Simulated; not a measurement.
# H8N4Na4, r2SCAN: a self-consistent calculation at fixed positions

Program: an electronic-structure code (development build), plane waves with its own PAW datasets. The cell is strained, with displaced atoms. It was generated, and needn't be a real material.

## Input

Lengths are in Å, energies in eV and positions fractional. Keys for the starting density, mixing and convergence are left out.

```yaml
crystal:
  lattice:
    - [-4.36975, 0.009146, 3.95629]
    - [4.332787, -0.003614, 3.915254]
    - [-0.025936, 5.133793, 3.939359]
  atoms:
    - { symbol: H, position: [0.334117, 0.413722, 0.886414] }
    - { symbol: H, position: [0.300948, 0.217612, 0.116718] }
    - { symbol: H, position: [0.583945, 0.670644, 0.11379] }
    - { symbol: H, position: [0.786668, 0.70477, 0.882192] }
    - { symbol: H, position: [0.419551, 0.843837, 0.61579] }
    - { symbol: H, position: [0.452448, 0.030264, 0.378566] }
    - { symbol: H, position: [0.165794, 0.579567, 0.39224] }
    - { symbol: H, position: [0.969023, 0.55334, 0.613684] }
    - { symbol: "N", position: [0.239472, 0.239848, 0.999771] }
    - { symbol: "N", position: [0.766992, 0.763367, 0.997139] }
    - { symbol: "N", position: [0.510428, 0.017389, 0.499626] }
    - { symbol: "N", position: [0.983001, 0.485319, 0.503558] }
    - { symbol: Na, position: [0.843764, 0.845141, 0.297699] }
    - { symbol: Na, position: [0.141026, 0.143037, 0.710826] }
    - { symbol: Na, position: [0.894465, 0.395354, 0.203376] }
    - { symbol: Na, position: [0.599595, 0.105907, 0.790193] }
kpoints:
  mp_grid: { grid: [4, 4, 4], shift: [0.5, 0.5, 0.5] }
magnetization:
  spin_polarized: false
scf:
  occupations: { method: fermi_dirac }
  lower_state_search: "off"
hamiltonian:
  pseudopotentials: { kind: paw }
  xc: r2scan
basis:
  ecutwfc: 500
```

## Result

- Free energy: -7625.8186 eV per cell, -476.6137 eV per atom (its zero depends on the PAW datasets)
- Energy extrapolated to zero smearing: -7625.8186 eV per cell
- Valence electrons: 64
- k-points at the start of the run: 32
- Spin: not polarised

Electrons near each atom are the smooth valence density's integral over a sphere (radii in Å: H 0.66, N 1.02, Na 1.40). The spheres may overlap, only waves up to 11 Å⁻¹ are summed, and the values aren't ionic charges.

| Atom | Electrons |
|---|---|
| H 1 | 1.21 |
| H 2 | 1.15 |
| H 3 | 1.11 |
| H 4 | 1.21 |
| H 5 | 1.22 |
| H 6 | 1.10 |
| H 7 | 1.12 |
| H 8 | 1.17 |
| N 9 | 5.48 |
| N 10 | 5.47 |
| N 11 | 5.47 |
| N 12 | 5.45 |
| Na 13 | 8.41 |
| Na 14 | 8.44 |
| Na 15 | 8.43 |
| Na 16 | 8.43 |

Long-wave Fourier components of the smooth valence density, as the integral over the cell of the density times exp(-iG·r), in electrons:

| h k l | d, Å | Re | Im |
|---|---|---|---|
| 0 0 1 | 5.131 | 0.00 | 0.38 |
| 1 0 1 | 5.099 | 9.43 | -8.71 |
| 1 0 0 | 5.085 | 8.68 | 9.38 |
| 0 1 0 | 5.058 | 8.74 | -8.99 |
| 0 1 1 | 5.054 | 8.86 | 8.97 |
| 1 -1 0 | 4.351 | 0.01 | -0.54 |
| 1 1 1 | 3.936 | -0.07 | 0.52 |
| 1 -1 1 | 3.323 | 11.8 | 0.07 |
| 1 -1 -1 | 3.314 | 11.3 | -0.01 |
| 1 1 2 | 3.125 | -24.4 | -0.06 |
| 1 1 0 | 3.121 | -24.9 | -0.19 |
| 1 0 2 | 2.959 | -11.1 | -11.9 |
| 1 0 -1 | 2.951 | -11.7 | 10.7 |
| 0 1 -1 | 2.949 | -12.1 | -12.3 |

This state isn't known to be the ground state.
